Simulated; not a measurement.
# Tm2Ti2N2, PBE: a self-consistent calculation at fixed positions

Program: an electronic-structure code (development build), plane waves with its own PAW datasets. The cell is a known structure type with other elements put in, at an estimated volume. It was generated, and needn't be a real material.

## Input

Lengths are in Å, energies in eV and positions fractional. Keys for the starting density, mixing and convergence are left out.

```yaml
crystal:
  lattice:
    - [3.318586, 0.0, 0.0]
    - [0.0, 3.318586, 0.0]
    - [0.0, 0.0, 8.401484]
  atoms:
    - { symbol: Tm, position: [0.0, 0.5, 0.9] }
    - { symbol: Tm, position: [0.5, 0.0, 0.1] }
    - { symbol: Ti, position: [0.0, 0.5, 0.335] }
    - { symbol: Ti, position: [0.5, 0.0, 0.665] }
    - { symbol: "N", position: [0.0, 0.5, 0.617] }
    - { symbol: "N", position: [0.5, 0.0, 0.383] }
kpoints:
  mp_grid: { grid: [5, 5, 2], shift: [0.5, 0.5, 0.0] }
magnetization:
  spin_polarized: false
scf:
  occupations: { method: fermi_dirac }
  lower_state_search: "off"
hamiltonian:
  pseudopotentials: { kind: paw }
  xc: pbe
basis:
  ecutwfc: 420
```

## Result

- Free energy: -31591.9752 eV per cell, -5265.3292 eV per atom (its zero depends on the PAW datasets)
- Energy extrapolated to zero smearing: -31591.6736 eV per cell
- Valence electrons: 80
- k-points at the start of the run: 12
- Spin: not polarised

Electrons near each atom are the smooth valence density's integral over a sphere (radii in Å: Tm 1.40, Ti 1.40, N 1.02). The spheres may overlap, only waves up to 11 Å⁻¹ are summed, and the values aren't ionic charges.

| Atom | Electrons |
|---|---|
| Tm 1 | 21.26 |
| Tm 2 | 21.26 |
| Ti 3 | 10.71 |
| Ti 4 | 10.71 |
| N 5 | 4.67 |
| N 6 | 4.67 |

Long-wave Fourier components of the smooth valence density, as its integral over the cell times exp(-iG·r), in electrons:

| h k l | d, Å | Re | Im |
|---|---|---|---|
| 0 0 1 | 8.402 | 16.7 | 0.00 |
| 0 0 2 | 4.201 | 3.61 | 0.00 |
| 0 1 1 | 3.087 | 0.00 | -10.8 |
| 0 1 -1 | 3.087 | 0.00 | 10.8 |
| 1 0 1 | 3.087 | 0.00 | 10.8 |
| 1 0 -1 | 3.087 | 0.00 | -10.8 |
| 0 0 3 | 2.800 | 7.92 | 0.00 |
| 0 1 2 | 2.604 | 0.00 | -32.6 |
| 0 1 -2 | 2.604 | 0.00 | 32.6 |
| 1 0 2 | 2.604 | 0.00 | 32.6 |
| 1 0 -2 | 2.604 | 0.00 | -32.6 |
| 1 1 0 | 2.347 | -43.5 | 0.00 |
| 1 -1 0 | 2.347 | -43.5 | 0.00 |
| 1 1 1 | 2.260 | -11.6 | 0.00 |

This state isn't known to be the ground state.
